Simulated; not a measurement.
# Rb2H8B2, PBE: a self-consistent calculation at fixed positions

Program: an electronic-structure code (development build), plane waves with its own PAW datasets. The cell is a known structure type with other elements put in, at an estimated volume. It was generated, and needn't be a real material.

## Input

Lengths are in Å, energies in eV and positions fractional. Keys for the starting density, mixing and convergence are left out.

```yaml
crystal:
  lattice:
    - [4.904199, 0.0, 0.0]
    - [0.0, 4.904199, 0.0]
    - [0.0, 0.0, 6.880181]
  atoms:
    - { symbol: Rb, position: [0.75, 0.25, 0.25] }
    - { symbol: Rb, position: [0.25, 0.75, 0.75] }
    - { symbol: H, position: [0.25, 0.54, 0.144] }
    - { symbol: H, position: [0.96, 0.25, 0.644] }
    - { symbol: H, position: [0.25, 0.96, 0.144] }
    - { symbol: H, position: [0.54, 0.25, 0.644] }
    - { symbol: H, position: [0.75, 0.46, 0.856] }
    - { symbol: H, position: [0.46, 0.75, 0.356] }
    - { symbol: H, position: [0.75, 0.04, 0.856] }
    - { symbol: H, position: [0.04, 0.75, 0.356] }
    - { symbol: B, position: [0.75, 0.25, 0.75] }
    - { symbol: B, position: [0.25, 0.75, 0.25] }
kpoints:
  mp_grid: { grid: [4, 4, 3], shift: [0.5, 0.5, 0.0] }
magnetization:
  spin_polarized: false
scf:
  occupations: { method: gaussian, width: 0.1332 }
  lower_state_search: "off"
hamiltonian:
  pseudopotentials: { kind: paw }
  xc: pbe
basis:
  ecutwfc: 420
```

## Result

- Free energy: -6978.1947 eV per cell, -581.5162 eV per atom (its zero depends on the PAW datasets)
- Energy extrapolated to zero smearing: -6978.1947 eV per cell
- Valence electrons: 32
- k-points at the start of the run: 6
- Spin: not polarised

Electrons near each atom are the smooth valence density's integral over a sphere (radii in Å: Rb 1.40, H 0.66, B 1.15). The spheres may overlap, only waves up to 11 Å⁻¹ are summed, and the values aren't ionic charges.

| Atom | Electrons |
|---|---|
| Rb 1 | 7.46 |
| Rb 2 | 7.46 |
| H 3 | 0.76 |
| H 4 | 0.76 |
| H 5 | 0.76 |
| H 6 | 0.76 |
| H 7 | 0.76 |
| H 8 | 0.76 |
| H 9 | 0.76 |
| H 10 | 0.76 |
| B 11 | 3.39 |
| B 12 | 3.39 |

Long-wave Fourier components of the smooth valence density, as the integral over the cell of the density times exp(-iG·r), in electrons:

| h k l | d, Å | Re | Im |
|---|---|---|---|
| 0 1 1 | 3.994 | -3.84 | 0.00 |
| 0 1 -1 | 3.994 | 3.84 | 0.00 |
| 1 0 1 | 3.994 | 3.84 | 0.00 |
| 1 0 -1 | 3.994 | -3.84 | 0.00 |
| 1 1 0 | 3.468 | 15.0 | 0.00 |
| 1 -1 0 | 3.468 | -15.0 | 0.00 |
| 0 0 2 | 3.440 | -14.8 | 0.00 |
| 0 1 2 | 2.816 | -2.00 | 0.00 |
| 0 1 -2 | 2.816 | 2.00 | 0.00 |
| 1 0 2 | 2.816 | -2.00 | 0.00 |
| 1 0 -2 | 2.816 | 2.00 | 0.00 |
| 0 2 0 | 2.452 | -8.19 | 0.00 |
| 2 0 0 | 2.452 | -8.19 | 0.00 |
| 1 1 2 | 2.442 | -8.11 | 0.00 |

This state isn't known to be the ground state.
